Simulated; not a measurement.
# I8, a composed functional: a self-consistent calculation at fixed positions

Program: an electronic-structure code (development build), plane waves with its own PAW datasets. The cell is a known structure type with other elements put in, at an estimated volume, with no exact symmetry. It was generated, and needn't be a real material.

## Input

Lengths are in Å, energies in eV and positions fractional. Keys for the starting density, mixing and convergence are left out.

```yaml
crystal:
  lattice:
    - [6.32167669, -0.08052949, 0.00034506]
    - [-2.95131851, 7.64318921, 4.62028647]
    - [1.01628725, -3.8899245, 4.61423384]
  atoms:
    - { symbol: I, position: [0.017503, 0.17586, 0.865138] }
    - { symbol: I, position: [0.982162, 0.824791, 0.21021] }
    - { symbol: I, position: [0.300256, 0.174872, 0.177606] }
    - { symbol: I, position: [0.765915, 0.883694, 0.83292] }
    - { symbol: I, position: [0.275187, 0.44243, 0.724846] }
    - { symbol: I, position: [0.710843, 0.543139, 0.240641] }
    - { symbol: I, position: [0.223657, 0.818056, 0.469407] }
    - { symbol: I, position: [0.737293, 0.176889, 0.510936] }
kpoints:
  mp_grid: { grid: [3, 2, 3], shift: [0.5, 0.5, 0.5] }
magnetization:
  spin_polarized: false
scf:
  occupations: { method: fermi_dirac, width: 0.0673 }
  lower_state_search: "off"
hamiltonian:
  pseudopotentials: { kind: paw }
  xc: { exchange: b88, correlation: pbe }
basis:
  ecutwfc: 420
```

## Result

- Free energy: -60275.1521 eV per cell, -7534.3940 eV per atom (its zero depends on the PAW datasets)
- Energy extrapolated to zero smearing: -60275.1511 eV per cell
- Valence electrons: 136
- k-points at the start of the run: 9
- Spin: not polarised

Electrons near each atom are the smooth valence density's integral over a sphere (radii in Å: I 1.40). The spheres may overlap, only waves up to 11 Å⁻¹ are summed, and the values aren't ionic charges.

| Atom | Electrons |
|---|---|
| I 1 | 15.05 |
| I 2 | 15.18 |
| I 3 | 15.04 |
| I 4 | 15.16 |
| I 5 | 15.10 |
| I 6 | 15.06 |
| I 7 | 15.24 |
| I 8 | 15.04 |

Long-wave Fourier components of the smooth valence density, as its integral over the cell times exp(-iG·r), in electrons:

| h k l | d, Å | Re | Im |
|---|---|---|---|
| 0 1 0 | 8.795 | 16.6 | -4.81 |
| 0 0 1 | 5.956 | -3.57 | -5.43 |
| 1 0 0 | 5.939 | 21.0 | 0.64 |
| 1 -1 0 | 5.793 | 25.4 | -3.07 |
| 0 1 -1 | 5.322 | -11.0 | -6.54 |
| 1 -1 1 | 4.690 | -21.8 | 4.54 |
| 0 1 1 | 4.616 | 16.1 | -2.93 |
| 1 0 1 | 4.479 | 11.6 | 5.39 |
| 0 2 0 | 4.397 | -16.8 | 3.84 |
| 1 1 0 | 4.353 | 9.12 | 11.6 |
| 1 -2 0 | 4.185 | -26.8 | 2.87 |
| 1 0 -1 | 3.976 | 6.95 | 0.20 |
| 1 -2 1 | 3.865 | 29.2 | 11.7 |
| 0 2 -1 | 3.827 | 19.8 | -11.9 |

This state isn't known to be the ground state.
